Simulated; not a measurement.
# HgSnCu2S4, PBE +U with spin-orbit coupling: a self-consistent calculation at fixed positions

Program: an electronic-structure code (development build), plane waves with its own PAW datasets. The cell is strained, with displaced atoms. It was generated, and needn't be a real material.

## Input

Lengths are in Å, energies in eV and positions fractional. Keys for the starting density, mixing and convergence are left out.

```yaml
crystal:
  lattice:
    - [-0.002734, 5.56526, -0.036078]
    - [5.747075, -0.002734, 0.09838]
    - [2.776432, 2.816373, -5.614837]
  atoms:
    - { symbol: Hg, position: [0.987171, 0.994348, 0.008215] }
    - { symbol: Sn, position: [0.485594, 0.518038, 0.002674] }
    - { symbol: Cu, position: [0.262784, 0.771327, 0.48696], spin: 1, spin_axis: [0.40427, 0.41008, -0.81756] }
    - { symbol: Cu, position: [0.738235, 0.245317, 0.487475], spin: 1, spin_axis: [0.40427, 0.41008, -0.81756] }
    - { symbol: S, position: [0.611006, 0.60708, 0.275046] }
    - { symbol: S, position: [0.402987, 0.891802, 0.733797] }
    - { symbol: S, position: [0.126137, 0.140688, 0.25812] }
    - { symbol: S, position: [0.875719, 0.41161, 0.736229] }
kpoints:
  mp_grid: { grid: [4, 4, 3], shift: [0.5, 0.5, 0.0] }
magnetization:
  noncollinear: true
  spin_orbit: true
scf:
  occupations: { method: fermi_dirac, width: 0.0355 }
hamiltonian:
  pseudopotentials: { kind: paw_fr }
  xc: pbe
  hubbard:
    projectors: all-electron-ortho-atomic
    sites: [{ species: Cu, l: d, u: 7.63, j: 0.73 }]
basis:
  ecutwfc: 420
```

## Result

- Free energy: -36740.9464 eV per cell, -4592.6183 eV per atom (its zero depends on the PAW datasets)
- Energy extrapolated to zero smearing: -36740.9464 eV per cell
- Valence electrons: 96
- k-points at the start of the run: 48
- Spin: spinor wavefunctions, with every site's spin moment under 0.01 μB

Electrons near each atom are the smooth valence density's integral over a sphere (radii in Å: Hg 1.40, Sn 1.40, Cu 1.40, S 1.32). The spheres may overlap, only waves up to 11 Å⁻¹ are summed, and the values aren't ionic charges.

| Atom | Electrons |
|---|---|
| Hg 1 | 18.57 |
| Sn 2 | 12.31 |
| Cu 3 | 18.47 |
| Cu 4 | 18.60 |
| S 5 | 5.38 |
| S 6 | 5.40 |
| S 7 | 5.38 |
| S 8 | 5.29 |

Eigenvalues of the Hubbard occupation matrices (spin and orbital together):

- Cu 3 3d: 0.99 0.99 0.99 0.99 0.99 0.99 0.99 0.99 0.99 0.99
- Cu 4 3d: 0.98 0.98 0.99 0.99 0.99 0.99 0.99 0.99 0.99 0.99

Long-wave Fourier components of the smooth valence density, as its integral over the cell times exp(-iG·r), in electrons:

| h k l | d, Å | Re | Im |
|---|---|---|---|
| 0 0 1 | 5.643 | -7.99 | -3.81 |
| 0 1 0 | 5.192 | 7.45 | 1.46 |
| 0 1 1 | 5.051 | 2.15 | 1.00 |
| 1 0 1 | 5.016 | 7.67 | -0.64 |
| 1 0 0 | 4.966 | 2.15 | 0.65 |
| 1 -1 0 | 3.998 | -7.71 | 0.74 |
| 1 1 1 | 3.996 | -7.28 | -1.01 |
| 1 -1 1 | 3.314 | 52.8 | -6.60 |
| 1 1 0 | 3.284 | 50.6 | -12.1 |
| 1 1 2 | 3.239 | 52.8 | 14.5 |
| 1 -1 -1 | 3.213 | 50.8 | 13.7 |
| 0 1 -1 | 3.198 | 3.19 | 1.87 |
| 1 0 2 | 3.135 | 2.50 | -1.56 |
| 0 1 2 | 3.099 | 7.24 | 0.30 |

This state isn't known to be the ground state.
